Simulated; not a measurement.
# Ni2H, a composed functional: a self-consistent calculation at fixed positions

Program: an electronic-structure code (development build), plane waves with its own PAW datasets. The cell is strained, with displaced atoms. It was generated, and needn't be a real material.

## Input

Lengths are in Å, energies in eV and positions fractional. Keys for the starting density, mixing and convergence are left out.

```yaml
crystal:
  lattice:
    - [2.548857, 0.067671, -0.078447]
    - [-1.215824, 2.300818, 0.049543]
    - [-0.127866, 0.019423, 4.288503]
  atoms:
    - { symbol: Ni, position: [0.304782, 0.642371, 0.267015] }
    - { symbol: Ni, position: [0.649457, 0.330237, 0.775362] }
    - { symbol: H, position: [0.933232, 0.952199, 0.008717] }
kpoints:
  mp_grid: { grid: [6, 5, 3], shift: [0, 0, 0] }
magnetization:
  spin_polarized: false
scf:
  occupations: { method: fermi_dirac }
hamiltonian:
  pseudopotentials: { kind: paw }
  xc: { exchange: pbesol, correlation: pbesol, exx: { coeff: 0.238 } }
basis:
  ecutwfc: 420
```

## Result

The hybrid ran on the mesh above. Its free energy and density were then corrected to a 8×8×4 mesh, by adding the change that a PBEsol run showed between the two meshes.

- Free energy: -11640.4207 eV per cell, -3880.1402 eV per atom (its zero depends on the PAW datasets)
- Valence electrons: 37
- k-points at the start of the run: 46
- Spin: not polarised

Electrons near each atom are the smooth valence density's integral over a sphere (radii in Å: Ni 1.38, H 0.66). The spheres may overlap, only waves up to 11 Å⁻¹ are summed, and the values aren't ionic charges.

| Atom | Electrons |
|---|---|
| Ni 1 | 17.85 |
| Ni 2 | 17.92 |
| H 3 | 0.68 |

Long-wave Fourier components of the smooth valence density, as its integral over the cell times exp(-iG·r), in electrons:

| h k l | d, Å | Re | Im |
|---|---|---|---|
| 0 0 1 | 4.282 | 1.57 | -0.15 |
| 0 1 0 | 2.332 | -12.6 | -0.98 |
| 1 0 0 | 2.283 | -10.4 | -1.36 |
| 1 -1 0 | 2.185 | -10.2 | -0.56 |
| 0 0 2 | 2.141 | -21.0 | 5.79 |
| 0 1 1 | 2.058 | 17.9 | -0.73 |
| 1 0 -1 | 2.057 | 18.4 | 5.30 |
| 0 1 -1 | 2.038 | -17.3 | -3.78 |
| 1 -1 -1 | 1.994 | -18.0 | -3.50 |
| 1 0 1 | 1.975 | -18.3 | -0.05 |
| 1 -1 1 | 1.903 | 17.8 | -1.29 |
| 1 0 -2 | 1.602 | 8.26 | 3.64 |
| 0 1 2 | 1.586 | 10.2 | -1.75 |
| 1 -1 -2 | 1.575 | 6.98 | 2.31 |

This state isn't known to be the ground state.
